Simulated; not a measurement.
# Na2MgC2O6, PBE: a self-consistent calculation at fixed positions

Program: an electronic-structure code (development build), plane waves with its own PAW datasets. The cell is strained, with displaced atoms. It was generated, and needn't be a real material.

## Input

Lengths are in Å, energies in eV and positions fractional. Keys for the starting density, mixing and convergence are left out.

```yaml
crystal:
  lattice:
    - [2.439507, 4.046656, 0.064889]
    - [-2.566519, 4.119986, 0.045956]
    - [0.063291, -2.651382, 5.332943]
  atoms:
    - { symbol: Na, position: [0.188075, 0.216486, 0.596159] }
    - { symbol: Na, position: [0.802741, 0.7862, 0.399347] }
    - { symbol: Mg, position: [0.01241, 0.004057, 0.002843] }
    - { symbol: C, position: [0.592769, 0.597161, 0.778618] }
    - { symbol: C, position: [0.400696, 0.401895, 0.219549] }
    - { symbol: O, position: [0.799577, 0.311616, 0.787327] }
    - { symbol: O, position: [0.670459, 0.807442, 0.765991] }
    - { symbol: O, position: [0.312307, 0.670281, 0.764454] }
    - { symbol: O, position: [0.201292, 0.706516, 0.239409] }
    - { symbol: O, position: [0.32412, 0.191235, 0.235331] }
    - { symbol: O, position: [0.696563, 0.322739, 0.23208] }
kpoints:
  mp_grid: { grid: [5, 4, 4], shift: [0.0, 0.5, 0.5] }
magnetization:
  spin_polarized: false
scf:
  occupations: { method: fermi_dirac }
  lower_state_search: "off"
hamiltonian:
  pseudopotentials: { kind: paw }
  xc: pbe
basis:
  ecutwfc: 420
```

## Result

- Free energy: -8807.9290 eV per cell, -800.7208 eV per atom (its zero depends on the PAW datasets)
- Energy extrapolated to zero smearing: -8807.9290 eV per cell
- Valence electrons: 72
- k-points at the start of the run: 40
- Spin: not polarised

Electrons near each atom are the smooth valence density's integral over a sphere (radii in Å: Na 1.40, Mg 1.40, C 1.06, O 0.95). The spheres may overlap, only waves up to 11 Å⁻¹ are summed, and the values aren't ionic charges.

| Atom | Electrons |
|---|---|
| Na 1 | 8.42 |
| Na 2 | 8.44 |
| Mg 3 | 9.87 |
| C 4 | 6.51 |
| C 5 | 6.00 |
| O 6 | 6.01 |
| O 7 | 6.05 |
| O 8 | 6.18 |
| O 9 | 5.94 |
| O 10 | 6.05 |
| O 11 | 6.06 |

Long-wave Fourier components of the smooth valence density, as the integral over the cell of the density times exp(-iG·r), in electrons:

| h k l | d, Å | Re | Im |
|---|---|---|---|
| 0 0 1 | 5.368 | 0.72 | -0.44 |
| 0 1 0 | 4.184 | 2.44 | -0.12 |
| 1 0 0 | 4.094 | 3.51 | -0.51 |
| 1 1 -1 | 3.931 | 4.07 | -0.91 |
| 0 1 -1 | 3.799 | 7.32 | 0.07 |
| 1 0 -1 | 3.699 | 6.35 | 0.78 |
| 1 1 0 | 3.680 | 5.30 | -1.76 |
| 0 1 1 | 2.957 | 0.93 | -1.73 |
| 1 0 1 | 2.940 | -0.57 | -0.15 |
| 1 1 -2 | 2.828 | -0.45 | -0.94 |
| 0 0 2 | 2.684 | -16.8 | 1.07 |
| 0 1 -2 | 2.575 | 26.2 | -0.39 |
| 1 1 1 | 2.562 | 27.9 | -1.06 |
| 1 0 -2 | 2.533 | 28.3 | -0.18 |

This state isn't known to be the ground state.
